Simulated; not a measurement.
# Ir2Mn6N2, LDA: a self-consistent calculation at fixed positions

Program: an electronic-structure code (development build), plane waves with its own PAW datasets. The cell is a slab in vacuum. It was generated, and needn't be a real material.

## Input

Lengths are in Å, energies in eV and positions fractional. Keys for the starting density, mixing and convergence are left out.

```yaml
crystal:
  lattice:
    - [3.825314, 0.0, 0.0]
    - [-0.026584, -3.800435, 0.0]
    - [0.0, 0.0, 15.770731]
  atoms:
    - { symbol: Ir, position: [0.982546, 0.017787, 0.183695] }
    - { symbol: Ir, position: [0.045113, 0.016499, 0.422569] }
    - { symbol: Mn, position: [0.509704, 0.016246, 0.06333] }
    - { symbol: Mn, position: [0.523993, 0.011361, 0.303995] }
    - { symbol: Mn, position: [0.00369, 0.494571, 0.053127] }
    - { symbol: Mn, position: [0.00881, 0.528765, 0.30216] }
    - { symbol: Mn, position: [0.493229, 0.531924, 0.179908] }
    - { symbol: Mn, position: [0.516159, 0.543118, 0.422491] }
    - { symbol: "N", position: [0.50096, 0.513515, 0.058584] }
    - { symbol: "N", position: [0.5107, 0.527238, 0.30539] }
kpoints:
  mp_grid: { grid: [5, 5, 1], shift: [0.5, 0.5, 0.0] }
magnetization:
  spin_polarized: false
scf:
  occupations: { method: fermi_dirac }
  lower_state_search: "off"
hamiltonian:
  pseudopotentials: { kind: paw }
  xc: lda
basis:
  ecutwfc: 420
```

## Result

- Free energy: -47118.3016 eV per cell, -4711.8302 eV per atom (its zero depends on the PAW datasets)
- Energy extrapolated to zero smearing: -47118.0077 eV per cell
- Valence electrons: 134
- k-points at the start of the run: 13
- Spin: not polarised

Electrons near each atom are the smooth valence density's integral over a sphere (radii in Å: Ir 1.40, Mn 1.40, N 1.02). The spheres may overlap, only waves up to 11 Å⁻¹ are summed, and the values aren't ionic charges.

| Atom | Electrons |
|---|---|
| Ir 1 | 15.97 |
| Ir 2 | 15.80 |
| Mn 3 | 15.09 |
| Mn 4 | 15.40 |
| Mn 5 | 14.92 |
| Mn 6 | 15.33 |
| Mn 7 | 15.19 |
| Mn 8 | 14.82 |
| N 9 | 5.11 |
| N 10 | 5.27 |

Long-wave Fourier components of the smooth valence density, as its integral over the cell times exp(-iG·r), in electrons:

| h k l | d, Å | Re | Im |
|---|---|---|---|
| 0 0 1 | 15.771 | 6.06 | -88.1 |
| 0 0 2 | 7.885 | -4.15 | 0.60 |
| 0 0 3 | 5.257 | 10.6 | -30.2 |
| 0 0 4 | 3.943 | -3.39 | -8.05 |
| 1 0 0 | 3.825 | -7.39 | 0.48 |
| 0 1 0 | 3.800 | -6.30 | 3.57 |
| 1 0 1 | 3.717 | -0.74 | 7.46 |
| 1 0 -1 | 3.717 | -3.18 | -3.09 |
| 0 1 1 | 3.695 | -0.24 | 0.35 |
| 0 1 -1 | 3.695 | -6.49 | -6.36 |
| 1 0 2 | 3.442 | 1.96 | -1.28 |
| 1 0 -2 | 3.442 | -1.45 | -3.48 |
| 0 1 2 | 3.424 | -3.85 | -1.94 |
| 0 1 -2 | 3.424 | 1.58 | -1.83 |

This state isn't known to be the ground state.
